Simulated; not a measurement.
# Br4Se4, r2SCAN: a self-consistent calculation at fixed positions

Program: an electronic-structure code (development build), plane waves with its own PAW datasets. The cell is a known structure type with other elements put in, then strained and with its atoms displaced. It was generated, and needn't be a real material.

## Input

Lengths are in Å, energies in eV and positions fractional. Keys for the starting density, mixing and convergence are left out.

```yaml
crystal:
  lattice:
    - [-14.112616, 0.042478, -0.190943]
    - [0.047807, -3.6703, 2.722567]
    - [0.026433, 3.653919, 2.701366]
  atoms:
    - { symbol: Br, position: [0.837995, 0.945313, 0.054067] }
    - { symbol: Br, position: [0.157126, 0.042495, 0.914857] }
    - { symbol: Br, position: [0.658331, 0.438908, 0.566302] }
    - { symbol: Br, position: [0.337562, 0.551478, 0.46328] }
    - { symbol: Se, position: [0.953064, 0.18929, 0.389129] }
    - { symbol: Se, position: [0.045888, 0.403834, 0.190646] }
    - { symbol: Se, position: [0.542018, 0.690972, 0.907557] }
    - { symbol: Se, position: [0.453632, 0.896187, 0.689026] }
kpoints:
  mp_grid: { grid: [2, 4, 4], shift: [0.5, 0.0, 0.5] }
magnetization:
  spin_polarized: false
scf:
  occupations: { method: methfessel_paxton, width: 0.1344 }
  lower_state_search: "off"
hamiltonian:
  pseudopotentials: { kind: paw }
  xc: r2scan
basis:
  ecutwfc: 500
```

## Result

- Free energy: -33083.1652 eV per cell, -4135.3957 eV per atom (its zero depends on the PAW datasets)
- Energy extrapolated to zero smearing: -33083.1652 eV per cell
- Valence electrons: 92
- k-points at the start of the run: 16
- Spin: not polarised

Electrons near each atom are the smooth valence density's integral over a sphere (radii in Å: Br 1.40, Se 1.40). The spheres may overlap, only waves up to 11 Å⁻¹ are summed, and the values aren't ionic charges.

| Atom | Electrons |
|---|---|
| Br 1 | 6.12 |
| Br 2 | 6.05 |
| Br 3 | 6.06 |
| Br 4 | 6.12 |
| Se 5 | 15.48 |
| Se 6 | 15.38 |
| Se 7 | 15.41 |
| Se 8 | 15.47 |

Long-wave Fourier components of the smooth valence density, as its integral over the cell times exp(-iG·r), in electrons:

| h k l | d, Å | Re | Im |
|---|---|---|---|
| 1 0 0 | 14.108 | -0.06 | -0.30 |
| 2 0 0 | 7.054 | 39.2 | 0.50 |
| 3 0 0 | 4.703 | -0.79 | -0.63 |
| 0 1 0 | 4.370 | -0.10 | 0.61 |
| 0 0 1 | 4.346 | 0.42 | 0.38 |
| 1 -1 0 | 4.205 | -2.72 | 37.2 |
| 1 0 -1 | 4.175 | -3.35 | 37.8 |
| 1 1 0 | 4.145 | -1.10 | -36.3 |
| 1 0 1 | 4.132 | -0.71 | -36.5 |
| 2 -1 0 | 3.758 | 0.07 | 14.6 |
| 2 0 -1 | 3.731 | 0.58 | -13.7 |
| 2 1 0 | 3.674 | -0.69 | 15.6 |
| 2 0 1 | 3.670 | 1.59 | -16.1 |
| 0 1 -1 | 3.662 | 23.6 | 0.29 |

This state isn't known to be the ground state.
